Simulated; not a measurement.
# K2NaAlF6, a composed functional: a self-consistent calculation at fixed positions

Program: an electronic-structure code (development build), plane waves with its own PAW datasets. The cell is strained, with displaced atoms. It was generated, and needn't be a real material.

## Input

Lengths are in Å, energies in eV and positions fractional. Keys for the starting density, mixing and convergence are left out.

```yaml
crystal:
  lattice:
    - [0.002666, 4.089574, 4.083581]
    - [4.084779, 0.010141, 4.076106]
    - [4.089813, 4.087133, 0.005107]
  atoms:
    - { symbol: K, position: [0.195945, 0.259471, 0.261961] }
    - { symbol: K, position: [0.767401, 0.738453, 0.714067] }
    - { symbol: Na, position: [0.500596, 0.44853, 0.504057] }
    - { symbol: Al, position: [0.998517, 0.000214, 0.00655] }
    - { symbol: F, position: [0.779044, 0.207399, 0.233055] }
    - { symbol: F, position: [0.214519, 0.775082, 0.19405] }
    - { symbol: F, position: [0.204623, 0.768742, 0.8211] }
    - { symbol: F, position: [0.790635, 0.232549, 0.795855] }
    - { symbol: F, position: [0.18151, 0.20018, 0.836465] }
    - { symbol: F, position: [0.769367, 0.78093, 0.217517] }
kpoints:
  mp_grid: { grid: [2, 2, 2], shift: [0, 0, 0] }
magnetization:
  spin_polarized: false
scf:
  occupations: { method: fermi_dirac }
hamiltonian:
  pseudopotentials: { kind: paw }
  xc:
    exchange: hjs_pbesol
    correlation: pbesol
    exx: { coeff: 0.234, omega: 0.206 }
basis:
  ecutwfc: 420
```

## Result

The hybrid ran on the mesh above. Its free energy and density were then corrected to a 4×4×4 mesh, by adding the change that a PBEsol run showed between the two meshes.

- Free energy: -9882.5486 eV per cell, -988.2549 eV per atom (its zero depends on the PAW datasets)
- Valence electrons: 72
- k-points at the start of the run: 8
- Spin: not polarised

Electrons near each atom are the smooth valence density's integral over a sphere (radii in Å: K 1.40, Na 1.40, Al 1.40, F 0.96). The spheres may overlap, only waves up to 11 Å⁻¹ are summed, and the values aren't ionic charges.

| Atom | Electrons |
|---|---|
| K 1 | 7.83 |
| K 2 | 7.83 |
| Na 3 | 8.36 |
| Al 4 | 7.20 |
| F 5 | 6.82 |
| F 6 | 6.85 |
| F 7 | 6.83 |
| F 8 | 6.83 |
| F 9 | 6.89 |
| F 10 | 6.79 |

Long-wave Fourier components of the smooth valence density, as the integral over the cell of the density times exp(-iG·r), in electrons:

| h k l | d, Å | Re | Im |
|---|---|---|---|
| 1 1 1 | 4.721 | 4.30 | -2.32 |
| 1 0 0 | 4.716 | 6.26 | 1.06 |
| 0 0 1 | 4.713 | 3.91 | -1.32 |
| 0 1 0 | 4.705 | 0.62 | -2.04 |
| 0 1 1 | 4.086 | 9.36 | 0.91 |
| 1 0 1 | 4.083 | 10.4 | -4.49 |
| 1 1 0 | 4.077 | 10.0 | -0.43 |
| 1 1 2 | 2.891 | 9.24 | 4.83 |
| 2 1 1 | 2.890 | 8.31 | 3.10 |
| 1 0 -1 | 2.887 | 9.33 | -4.91 |
| 1 -1 0 | 2.885 | 6.64 | 0.07 |
| 1 2 1 | 2.885 | 5.81 | 4.07 |
| 0 1 -1 | 2.881 | 8.34 | 2.75 |
| 2 1 2 | 2.465 | -10.1 | -1.89 |

This state isn't known to be the ground state.
